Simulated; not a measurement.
# SeLi, PBE: a self-consistent calculation at fixed positions

Program: an electronic-structure code (development build), plane waves with its own PAW datasets. The cell is a known structure type with other elements put in, then strained and with its atoms displaced. It was generated, and needn't be a real material.

## Input

Lengths are in Å, energies in eV and positions fractional. Keys for the starting density, mixing and convergence are left out.

```yaml
crystal:
  lattice:
    - [0.151571, 2.665085, 2.468069]
    - [2.59309, 0.085066, 2.534573]
    - [2.618107, 2.756606, 0.060049]
  atoms:
    - { symbol: Se, position: [0.52383, 0.40791, 0.609019] }
    - { symbol: Li, position: [0.012974, 0.013117, 0.003697] }
kpoints:
  mp_grid: { grid: [6, 6, 6], shift: [0.0, 0.0, 0.0] }
magnetization:
  spin_polarized: false
scf:
  occupations: { method: fermi_dirac }
  lower_state_search: "off"
hamiltonian:
  pseudopotentials: { kind: paw }
  xc: pbe
basis:
  ecutwfc: 420
```

## Result

- Free energy: -5674.7507 eV per cell, -2837.3754 eV per atom (its zero depends on the PAW datasets)
- Energy extrapolated to zero smearing: -5674.7285 eV per cell
- Valence electrons: 19
- k-points at the start of the run: 112
- Spin: not polarised

Electrons near each atom are the smooth valence density's integral over a sphere (radii in Å: Se 1.40, Li 1.40). The spheres may overlap, only waves up to 11 Å⁻¹ are summed, and the values aren't ionic charges.

| Atom | Electrons |
|---|---|
| Se 1 | 14.91 |
| Li 2 | 3.17 |

Long-wave Fourier components of the smooth valence density, as its integral over the cell times exp(-iG·r), in electrons:

| h k l | d, Å | Re | Im |
|---|---|---|---|
| 1 1 1 | 3.060 | -8.78 | 2.43 |
| 0 0 1 | 2.960 | -6.49 | 6.81 |
| 0 1 0 | 2.934 | -7.13 | -6.05 |
| 1 0 0 | 2.828 | -8.54 | 1.41 |
| 1 0 1 | 2.664 | 8.43 | -7.56 |
| 0 1 1 | 2.523 | 11.2 | -1.19 |
| 1 1 0 | 2.469 | 10.2 | 3.62 |
| 1 1 2 | 1.897 | 5.72 | -6.22 |
| 0 1 -1 | 1.815 | 3.52 | 6.61 |
| 1 2 1 | 1.811 | 7.97 | 1.84 |
| 2 1 1 | 1.806 | 7.73 | -3.11 |
| 1 -1 0 | 1.772 | 6.53 | -4.58 |
| 1 0 -1 | 1.722 | 7.08 | 3.32 |
| 2 1 2 | 1.624 | -1.61 | 5.07 |

This state isn't known to be the ground state.
